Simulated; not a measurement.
# GeSeS3SrLi2, PBE: a self-consistent calculation at fixed positions

Program: an electronic-structure code (development build), plane waves with its own PAW datasets. The cell is a crystal's, with a point defect. It was generated, and needn't be a real material.

## Input

Lengths are in Å, energies in eV and positions fractional. Keys for the starting density, mixing and convergence are left out.

```yaml
crystal:
  lattice:
    - [-3.342469, 3.330905, 3.899174]
    - [3.31758, -3.280755, 3.835839]
    - [3.266984, 3.20527, -3.856846]
  atoms:
    - { symbol: Ge, position: [0.497057, 0.498937, 0.000948] }
    - { symbol: Se, position: [0.137878, 0.538691, 0.012307] }
    - { symbol: S, position: [0.478794, 0.462153, 0.6217] }
    - { symbol: S, position: [0.530519, 0.157445, 0.006073] }
    - { symbol: S, position: [0.841173, 0.83549, 0.390403] }
    - { symbol: Sr, position: [0.988743, 0.989027, 0.996948] }
    - { symbol: Li, position: [0.781048, 0.25348, 0.511908] }
    - { symbol: Li, position: [0.273859, 0.761864, 0.524828] }
kpoints:
  mp_grid: { grid: [4, 4, 4], shift: [0.5, 0.0, 0.5] }
magnetization:
  spin_polarized: false
scf:
  occupations: { method: fermi_dirac }
  lower_state_search: "off"
hamiltonian:
  pseudopotentials: { kind: paw }
  xc: pbe
basis:
  ecutwfc: 420
```

## Result

- Free energy: -16433.0781 eV per cell, -2054.1348 eV per atom (its zero depends on the PAW datasets)
- Energy extrapolated to zero smearing: -16433.0781 eV per cell
- Valence electrons: 64
- k-points at the start of the run: 32
- Spin: not polarised

Electrons near each atom are the smooth valence density's integral over a sphere (radii in Å: Ge 1.40, Se 1.40, S 1.32, Sr 1.40, Li 1.40). The spheres may overlap, only waves up to 11 Å⁻¹ are summed, and the values aren't ionic charges.

| Atom | Electrons |
|---|---|
| Ge 1 | 13.74 |
| Se 2 | 15.24 |
| S 3 | 5.47 |
| S 4 | 5.49 |
| S 5 | 5.50 |
| Sr 6 | 8.01 |
| Li 7 | 2.84 |
| Li 8 | 2.83 |

Long-wave Fourier components of the smooth valence density, as its integral over the cell times exp(-iG·r), in electrons:

| h k l | d, Å | Re | Im |
|---|---|---|---|
| 1 0 -1 | 5.029 | -1.30 | -6.84 |
| 1 0 0 | 5.023 | -2.23 | -6.15 |
| 0 1 0 | 4.998 | -17.6 | 2.76 |
| 0 1 -1 | 4.960 | -17.4 | 1.07 |
| 1 -1 0 | 4.692 | 8.57 | 4.85 |
| 0 0 1 | 4.585 | 25.0 | -0.36 |
| 1 1 -1 | 3.867 | 2.04 | 8.64 |
| 1 -1 -1 | 3.292 | 2.24 | 3.92 |
| 1 -1 1 | 3.267 | 3.36 | 5.03 |
| 2 0 -1 | 3.004 | 17.4 | -16.7 |
| 0 2 -1 | 2.964 | 25.4 | -11.0 |
| 1 1 0 | 2.963 | 13.1 | 15.5 |
| 1 1 -2 | 2.949 | 11.5 | 16.1 |
| 2 -1 -1 | 2.781 | -4.97 | 12.6 |

This state isn't known to be the ground state.
